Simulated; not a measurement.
# Cr4S4, r2SCAN: a self-consistent calculation at fixed positions

Program: an electronic-structure code (development build), plane waves with its own PAW datasets. The cell is a known structure type with other elements put in, at an estimated volume. It was generated, and needn't be a real material.

## Input

Lengths are in Å, energies in eV and positions fractional. Keys for the starting density, mixing and convergence are left out.

```yaml
crystal:
  lattice:
    - [1.87774, 3.25234, 0.0]
    - [-1.87774, 3.25234, 0.0]
    - [0.0, 0.0, 12.268821]
  atoms:
    - { symbol: Cr, position: [0.0, 0.0, 0.0], spin: 3.0 }
    - { symbol: Cr, position: [0.0, 0.0, 0.5], spin: 3.0 }
    - { symbol: Cr, position: [0.33333, 0.33334, 0.25], spin: 3.0 }
    - { symbol: Cr, position: [0.66666, 0.66667, 0.75], spin: 3.0 }
    - { symbol: S, position: [0.0, 0.0, 0.1875] }
    - { symbol: S, position: [0.0, 0.0, 0.6875] }
    - { symbol: S, position: [0.33333, 0.33334, 0.4375] }
    - { symbol: S, position: [0.66666, 0.66667, 0.9375] }
kpoints:
  mp_grid: { grid: [6, 6, 2], shift: [0.0, 0.0, 0.5] }
magnetization:
  spin_polarized: true
scf:
  occupations: { method: fermi_dirac }
hamiltonian:
  pseudopotentials: { kind: paw }
  xc: r2scan
basis:
  ecutwfc: 500
```

## Result

- Free energy: -17159.3027 eV per cell, -2144.9128 eV per atom (its zero depends on the PAW datasets)
- Energy extrapolated to zero smearing: -17159.1883 eV per cell
- Valence electrons: 80
- k-points at the start of the run: 7
- Spin: collinear
- Total spin moment of the cell: about 0.1 μB

Electrons near each atom are the smooth valence density's integral over a sphere (radii in Å: Cr 1.40, S 1.32). The spheres may overlap, only waves up to 11 Å⁻¹ are summed, and the values aren't ionic charges. The spin moments are the program's own, from other spheres that don't overlap.

| Atom | Electrons | Spin moment, μB |
|---|---|---|
| Cr 1 | 13.45 | -3.03 |
| Cr 2 | 13.45 | -3.03 |
| Cr 3 | 13.45 | 3.05 |
| Cr 4 | 13.45 | 3.05 |
| S 5 | 5.67 | -0.07 |
| S 6 | 5.67 | -0.07 |
| S 7 | 5.67 | 0.06 |
| S 8 | 5.67 | 0.06 |

Long-wave Fourier components of the smooth valence density, as the integral over the cell of the density times exp(-iG·r), in electrons:

| h k l | d, Å | Re | Im |
|---|---|---|---|
| 0 1 0 | 3.252 | 12.9 | 0.00 |
| 1 0 0 | 3.252 | 12.9 | 0.00 |
| 1 1 0 | 3.252 | 12.9 | 0.00 |
| 0 1 1 | 3.144 | -18.6 | 4.62 |
| 0 1 -1 | 3.144 | 18.6 | 4.62 |
| 1 0 1 | 3.144 | -18.6 | 4.62 |
| 1 0 -1 | 3.144 | 18.6 | 4.62 |
| 1 1 1 | 3.144 | 18.6 | -4.62 |
| 1 1 -1 | 3.144 | -18.6 | -4.62 |
| 0 0 4 | 3.067 | 37.9 | 11.1 |
| 0 1 2 | 2.873 | 22.1 | -5.20 |
| 0 1 -2 | 2.873 | 22.1 | 5.20 |
| 1 0 2 | 2.873 | 22.1 | -5.20 |
| 1 0 -2 | 2.873 | 22.1 | 5.20 |

A later search on this cell and these settings reached a state 15 meV per atom lower, so the state above isn't the ground state.
